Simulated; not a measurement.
# Ir4Ge8Yb4, a composed functional: a self-consistent calculation at fixed positions

Program: an electronic-structure code (development build), plane waves with its own PAW datasets. The cell is a known structure type with other elements put in, at an estimated volume. It was generated, and needn't be a real material.

## Input

Lengths are in Å, energies in eV and positions fractional. Keys for the starting density, mixing and convergence are left out.

```yaml
crystal:
  lattice:
    - [0.0, 0.0, 8.572591]
    - [4.143425, 0.0, 0.0]
    - [2.071713, 7.754981, -4.286295]
  atoms:
    - { symbol: Ir, position: [0.3962, 0.3553, 0.2894] }
    - { symbol: Ir, position: [0.1068, 0.6447, 0.7106] }
    - { symbol: Ir, position: [0.6038, 0.6447, 0.7106] }
    - { symbol: Ir, position: [0.8932, 0.3553, 0.2894] }
    - { symbol: Ge, position: [0.6443, 0.2026, 0.5948] }
    - { symbol: Ge, position: [0.0495, 0.7974, 0.4052] }
    - { symbol: Ge, position: [0.3557, 0.7974, 0.4052] }
    - { symbol: Ge, position: [0.9505, 0.2026, 0.5948] }
    - { symbol: Ge, position: [0.5739, 0.4261, 0.1478] }
    - { symbol: Ge, position: [0.4261, 0.5739, 0.8522] }
    - { symbol: Yb, position: [0.2575, 0.0, 0.0] }
    - { symbol: Yb, position: [0.7425, 0.0, 0.0] }
    - { symbol: Ge, position: [0.0761, 0.4239, 0.1522] }
    - { symbol: Ge, position: [0.9239, 0.5761, 0.8478] }
    - { symbol: Yb, position: [0.7106, 0.7894, 0.4212] }
    - { symbol: Yb, position: [0.2894, 0.2106, 0.5788] }
kpoints:
  mp_grid: { grid: [3, 5, 3], shift: [0.0, 0.0, 0.0] }
magnetization:
  spin_polarized: false
scf:
  occupations: { method: fermi_dirac, width: 0.0773 }
  lower_state_search: "off"
hamiltonian:
  pseudopotentials: { kind: paw }
  xc: { exchange: slater, correlation: lda }
basis:
  ecutwfc: 420
```

## Result

- Free energy: -134633.4913 eV per cell, -8414.5932 eV per atom (its zero depends on the PAW datasets)
- Energy extrapolated to zero smearing: -134633.3146 eV per cell
- Valence electrons: 276
- k-points at the start of the run: 16
- Spin: not polarised

Electrons near each atom are the smooth valence density's integral over a sphere (radii in Å: Ir 1.40, Ge 1.40, Yb 1.40). The spheres may overlap, only waves up to 11 Å⁻¹ are summed, and the values aren't ionic charges.

| Atom | Electrons |
|---|---|
| Ir 1 | 16.40 |
| Ir 2 | 16.40 |
| Ir 3 | 16.40 |
| Ir 4 | 16.40 |
| Ge 5 | 13.54 |
| Ge 6 | 13.54 |
| Ge 7 | 13.54 |
| Ge 8 | 13.54 |
| Ge 9 | 13.52 |
| Ge 10 | 13.52 |
| Yb 11 | 22.13 |
| Yb 12 | 22.13 |
| Ge 13 | 13.37 |
| Ge 14 | 13.37 |
| Yb 15 | 22.30 |
| Yb 16 | 22.30 |

Long-wave Fourier components of the smooth valence density, as its integral over the cell times exp(-iG·r), in electrons:

| h k l | d, Å | Re | Im |
|---|---|---|---|
| 0 0 1 | 7.755 | -22.6 | 0.00 |
| 1 0 -1 | 7.503 | -4.84 | 0.00 |
| 1 0 0 | 7.503 | -4.84 | 0.00 |
| 1 0 -2 | 4.427 | 3.76 | 0.00 |
| 1 0 1 | 4.427 | 3.76 | 0.00 |
| 2 0 -1 | 4.286 | -21.8 | 0.00 |
| 0 1 0 | 4.003 | -10.2 | 0.00 |
| 0 1 1 | 4.003 | -10.2 | 0.00 |
| 0 0 2 | 3.877 | 17.6 | 0.00 |
| 2 0 -2 | 3.751 | -19.7 | 0.00 |
| 2 0 0 | 3.751 | -19.7 | 0.00 |
| 1 -1 -1 | 3.731 | -13.3 | 0.00 |
| 1 1 0 | 3.731 | -13.3 | 0.00 |
| 1 1 1 | 3.362 | 10.0 | 0.00 |

This state isn't known to be the ground state.
